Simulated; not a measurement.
# Pd5I2Al, PBE: a self-consistent calculation at fixed positions

Program: an electronic-structure code (development build), plane waves with its own PAW datasets. The cell is a slab in vacuum. It was generated, and needn't be a real material.

## Input

Lengths are in Å, energies in eV and positions fractional. Keys for the starting density, mixing and convergence are left out.

```yaml
crystal:
  lattice:
    - [10.268253, 0.0, 0.0]
    - [-0.763129, -4.032288, 0.0]
    - [0.0, 0.0, 20.54381659]
  atoms:
    - { symbol: Pd, position: [0.041862, 0.013893, 0.5094302] }
    - { symbol: I, position: [0.720128, 0.896404, 0.5395019] }
    - { symbol: I, position: [0.392089, 0.208019, 0.47442405] }
    - { symbol: Pd, position: [0.821247, 0.909381, 0.42804795] }
    - { symbol: Pd, position: [0.893899, 0.431988, 0.52231093] }
    - { symbol: Pd, position: [0.273789, 0.136507, 0.5862502] }
    - { symbol: Pd, position: [0.206077, 0.610863, 0.49259252] }
    - { symbol: Al, position: [0.005295, 0.517758, 0.4137498] }
kpoints:
  mp_grid: { grid: [2, 5, 1], shift: [0.5, 0.0, 0.0] }
magnetization:
  spin_polarized: false
scf:
  occupations: { method: fermi_dirac, width: 0.0175 }
  lower_state_search: "off"
hamiltonian:
  pseudopotentials: { kind: paw }
  xc: pbe
efield:
  axis: 3
  dipole_correction: true
basis:
  ecutwfc: 420
```

## Result

- Free energy: -50425.0957 eV per cell, -6303.1370 eV per atom (its zero depends on the PAW datasets)
- Energy extrapolated to zero smearing: -50425.0916 eV per cell
- Valence electrons: 127
- k-points at the start of the run: 5
- Spin: not polarised

Electrons near each atom are the smooth valence density's integral over a sphere (radii in Å: Pd 1.40, I 1.40, Al 1.40). The spheres may overlap, only waves up to 11 Å⁻¹ are summed, and the values aren't ionic charges.

| Atom | Electrons |
|---|---|
| Pd 1 | 17.32 |
| I 2 | 15.16 |
| I 3 | 15.07 |
| Pd 4 | 17.23 |
| Pd 5 | 17.38 |
| Pd 6 | 17.09 |
| Pd 7 | 17.24 |
| Al 8 | 1.90 |

Long-wave Fourier components of the smooth valence density, as its integral over the cell times exp(-iG·r), in electrons:

| h k l | d, Å | Re | Im |
|---|---|---|---|
| 0 0 1 | 20.544 | -120 | 4.06 |
| 0 0 2 | 10.272 | 101 | -7.21 |
| 1 0 0 | 10.089 | 26.9 | -6.28 |
| 1 0 1 | 9.056 | -18.0 | 3.89 |
| 1 0 -1 | 9.056 | -33.8 | 7.72 |
| 1 0 2 | 7.198 | 11.4 | -2.45 |
| 1 0 -2 | 7.198 | 35.6 | -7.03 |
| 0 0 3 | 6.848 | -74.6 | 8.78 |
| 1 0 3 | 5.666 | -9.88 | 3.59 |
| 1 0 -3 | 5.666 | -30.5 | 4.34 |
| 0 0 4 | 5.136 | 48.7 | -8.61 |
| 2 0 0 | 5.045 | -28.6 | 23.9 |
| 2 0 1 | 4.899 | 29.5 | -27.5 |
| 2 0 -1 | 4.899 | 21.0 | -15.9 |

This state isn't known to be the ground state.
